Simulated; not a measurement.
# S6Tl4Sb2Se, LDA: a self-consistent calculation at fixed positions

Program: an electronic-structure code (development build), plane waves with its own PAW datasets. The cell is a crystal's, with a point defect. It was generated, and needn't be a real material.

## Input

Lengths are in Å, energies in eV and positions fractional. Keys for the starting density, mixing and convergence are left out.

```yaml
crystal:
  lattice:
    - [0.013821, 3.871872, 0.096268]
    - [12.041573, -1.894415, -0.144491]
    - [0.605552, -0.183, -7.629623]
  atoms:
    - { symbol: S, position: [0.09091, 0.17388, 0.992989] }
    - { symbol: S, position: [0.875096, 0.825453, 0.022952] }
    - { symbol: Tl, position: [0.524693, 0.005745, 0.752542] }
    - { symbol: Tl, position: [0.463552, 0.975183, 0.254422] }
    - { symbol: Tl, position: [0.316716, 0.668272, 0.791289] }
    - { symbol: Tl, position: [0.677524, 0.326381, 0.202921] }
    - { symbol: Sb, position: [0.159762, 0.303893, 0.729904] }
    - { symbol: Sb, position: [0.84755, 0.687117, 0.267766] }
    - { symbol: S, position: [0.083892, 0.176974, 0.479938] }
    - { symbol: S, position: [0.895551, 0.83233, 0.532905] }
    - { symbol: S, position: [0.721654, 0.43923, 0.716065] }
    - { symbol: S, position: [0.266943, 0.573379, 0.268972] }
    - { symbol: Se, position: [0.835085, 0.567191, 0.999582] }
kpoints:
  mp_grid: { grid: [5, 2, 3], shift: [0.0, 0.5, 0.0] }
magnetization:
  spin_polarized: false
scf:
  occupations: { method: fermi_dirac }
  lower_state_search: "off"
hamiltonian:
  pseudopotentials: { kind: paw }
  xc: lda
total_charge: -1
basis:
  ecutwfc: 420
```

## Result

- Free energy: -67850.5617 eV per cell, -5219.2740 eV per atom (its zero depends on the PAW datasets)
- Energy extrapolated to zero smearing: -67850.4513 eV per cell
- Valence electrons: 135
- k-points at the start of the run: 15
- Spin: not polarised

Electrons near each atom are the smooth valence density's integral over a sphere (radii in Å: S 1.32, Tl 1.40, Sb 1.40, Se 1.40). The spheres may overlap, only waves up to 11 Å⁻¹ are summed, and the values aren't ionic charges.

| Atom | Electrons |
|---|---|
| S 1 | 5.19 |
| S 2 | 5.24 |
| Tl 3 | 11.14 |
| Tl 4 | 11.15 |
| Tl 5 | 11.29 |
| Tl 6 | 11.17 |
| Sb 7 | 13.12 |
| Sb 8 | 13.35 |
| S 9 | 5.14 |
| S 10 | 5.07 |
| S 11 | 5.26 |
| S 12 | 5.46 |
| Se 13 | 15.15 |

Long-wave Fourier components of the smooth valence density, as its integral over the cell times exp(-iG·r), in electrons:

| h k l | d, Å | Re | Im |
|---|---|---|---|
| 0 1 0 | 12.002 | -11.4 | 7.65 |
| 0 0 1 | 7.618 | 16.2 | -0.03 |
| 0 1 1 | 6.702 | -2.97 | 6.36 |
| 0 1 -1 | 6.191 | -24.3 | 5.68 |
| 0 2 0 | 6.001 | -4.88 | -9.87 |
| 0 2 1 | 4.928 | 4.03 | -10.0 |
| 0 2 -1 | 4.526 | 9.51 | -11.0 |
| 0 3 0 | 4.001 | 32.0 | 18.5 |
| 1 0 0 | 3.826 | 4.49 | 10.7 |
| 1 -1 0 | 3.812 | -5.53 | -11.5 |
| 0 0 2 | 3.809 | -31.8 | -1.99 |
| 0 1 2 | 3.725 | -11.6 | 4.01 |
| 0 3 1 | 3.677 | 2.43 | 10.6 |
| 0 1 -2 | 3.542 | 7.80 | 2.52 |

This state isn't known to be the ground state.
